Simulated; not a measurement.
# RbBr, r2SCAN: a self-consistent calculation at fixed positions

Program: an electronic-structure code (development build), plane waves with its own PAW datasets. The cell is a known structure type with other elements put in, at an estimated volume. It was generated, and needn't be a real material.

## Input

Lengths are in Å, energies in eV and positions fractional. Keys for the starting density, mixing and convergence are left out.

```yaml
crystal:
  lattice:
    - [4.125523, 0.0, 0.0]
    - [0.0, 4.125523, 0.0]
    - [0.0, 0.0, 4.125523]
  atoms:
    - { symbol: Rb, position: [0.0, 0.0, 0.0] }
    - { symbol: Br, position: [0.5, 0.5, 0.5] }
kpoints:
  mp_grid: { grid: [4, 4, 4], shift: [0.5, 0.5, 0.5] }
magnetization:
  spin_polarized: false
scf:
  occupations: { method: fermi_dirac }
  lower_state_search: "off"
hamiltonian:
  pseudopotentials: { kind: paw }
  xc: r2scan
basis:
  ecutwfc: 500
```

## Result

- Free energy: -6074.7900 eV per cell, -3037.3950 eV per atom (its zero depends on the PAW datasets)
- Energy extrapolated to zero smearing: -6074.7900 eV per cell
- Valence electrons: 16
- k-points at the start of the run: 4
- Spin: not polarised

Electrons near each atom are the smooth valence density's integral over a sphere (radii in Å: Rb 1.40, Br 1.40). The spheres may overlap, only waves up to 11 Å⁻¹ are summed, and the values aren't ionic charges.

| Atom | Electrons |
|---|---|
| Rb 1 | 7.45 |
| Br 2 | 6.11 |

Long-wave Fourier components of the smooth valence density, as its integral over the cell times exp(-iG·r), in electrons:

| h k l | d, Å | Re | Im |
|---|---|---|---|
| 0 0 1 | 4.125 | 1.15 | 0.00 |
| 0 1 0 | 4.125 | 1.15 | 0.00 |
| 1 0 0 | 4.125 | 1.15 | 0.00 |
| 0 1 1 | 2.917 | 6.76 | 0.00 |
| 0 1 -1 | 2.917 | 6.76 | 0.00 |
| 1 0 1 | 2.917 | 6.76 | 0.00 |
| 1 0 -1 | 2.917 | 6.76 | 0.00 |
| 1 1 0 | 2.917 | 6.76 | 0.00 |
| 1 -1 0 | 2.917 | 6.76 | 0.00 |
| 1 1 1 | 2.382 | 1.33 | 0.00 |
| 1 1 -1 | 2.382 | 1.33 | 0.00 |
| 1 -1 1 | 2.382 | 1.33 | 0.00 |
| 1 -1 -1 | 2.382 | 1.33 | 0.00 |
| 0 0 2 | 2.063 | 2.86 | 0.00 |

This state isn't known to be the ground state.
